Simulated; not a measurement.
# NiCr, PBE: a self-consistent calculation at fixed positions

Program: an electronic-structure code (development build), plane waves with its own PAW datasets. The cell is a known structure type with other elements put in, at an estimated volume. It was generated, and needn't be a real material.

## Input

Lengths are in Å, energies in eV and positions fractional. Keys for the starting density, mixing and convergence are left out.

```yaml
crystal:
  lattice:
    - [3.67762431, 1.83881215, 1.83881215]
    - [1.83881215, 3.67762431, 1.83881215]
    - [1.83881215, 1.83881215, 3.67762431]
  atoms:
    - { symbol: Ni, position: [0.0, 0.0, 0.0], spin: 1.63, spin_axis: [0.0, 0.0, 1.0] }
    - { symbol: Cr, position: [0.5, 0.5, 0.5], spin: 2.44, spin_axis: [0.86603, 0.0, -0.5] }
kpoints:
  mp_grid: { grid: [8, 8, 8], shift: [0.5, 0.5, 0.5] }
magnetization:
  noncollinear: true
  spin_orbit: false
scf:
  occupations: { method: fermi_dirac, width: 0.0854 }
hamiltonian:
  pseudopotentials: { kind: paw }
  xc: pbe
basis:
  ecutwfc: 420
```

## Result

The moments were held by a constraint that the input above leaves out: spin_locking {"lock_directions": true}.

- Free energy: -9217.0412 eV per cell, -4608.5206 eV per atom (its zero depends on the PAW datasets)
- Energy extrapolated to zero smearing: -9216.9961 eV per cell
- Valence electrons: 32
- k-points at the start of the run: 60
- Spin: spinor wavefunctions, with every site's spin moment under 0.01 μB

Electrons near each atom are the smooth valence density's integral over a sphere (radii in Å: Ni 1.38, Cr 1.40). The spheres may overlap, only waves up to 11 Å⁻¹ are summed, and the values aren't ionic charges.

| Atom | Electrons |
|---|---|
| Ni 1 | 17.75 |
| Cr 2 | 13.60 |

Long-wave Fourier components of the smooth valence density, as its integral over the cell times exp(-iG·r), in electrons:

| h k l | d, Å | Re | Im |
|---|---|---|---|
| 1 1 1 | 4.247 | 4.22 | 0.00 |
| 0 1 0 | 2.218 | 4.06 | 0.00 |
| 0 0 1 | 2.218 | 4.06 | 0.00 |
| 1 0 0 | 2.218 | 4.06 | 0.00 |
| 0 1 1 | 2.123 | 17.9 | 0.00 |
| 1 1 0 | 2.123 | 17.9 | 0.00 |
| 1 0 1 | 2.123 | 17.9 | 0.00 |
| 2 2 2 | 2.123 | 18.0 | 0.00 |
| 1 2 1 | 1.839 | 15.6 | 0.00 |
| 1 1 2 | 1.839 | 15.6 | 0.00 |
| 2 1 1 | 1.839 | 15.6 | 0.00 |
| 1 2 2 | 1.687 | 3.57 | 0.00 |
| 2 2 1 | 1.687 | 3.57 | 0.00 |
| 2 1 2 | 1.687 | 3.57 | 0.00 |
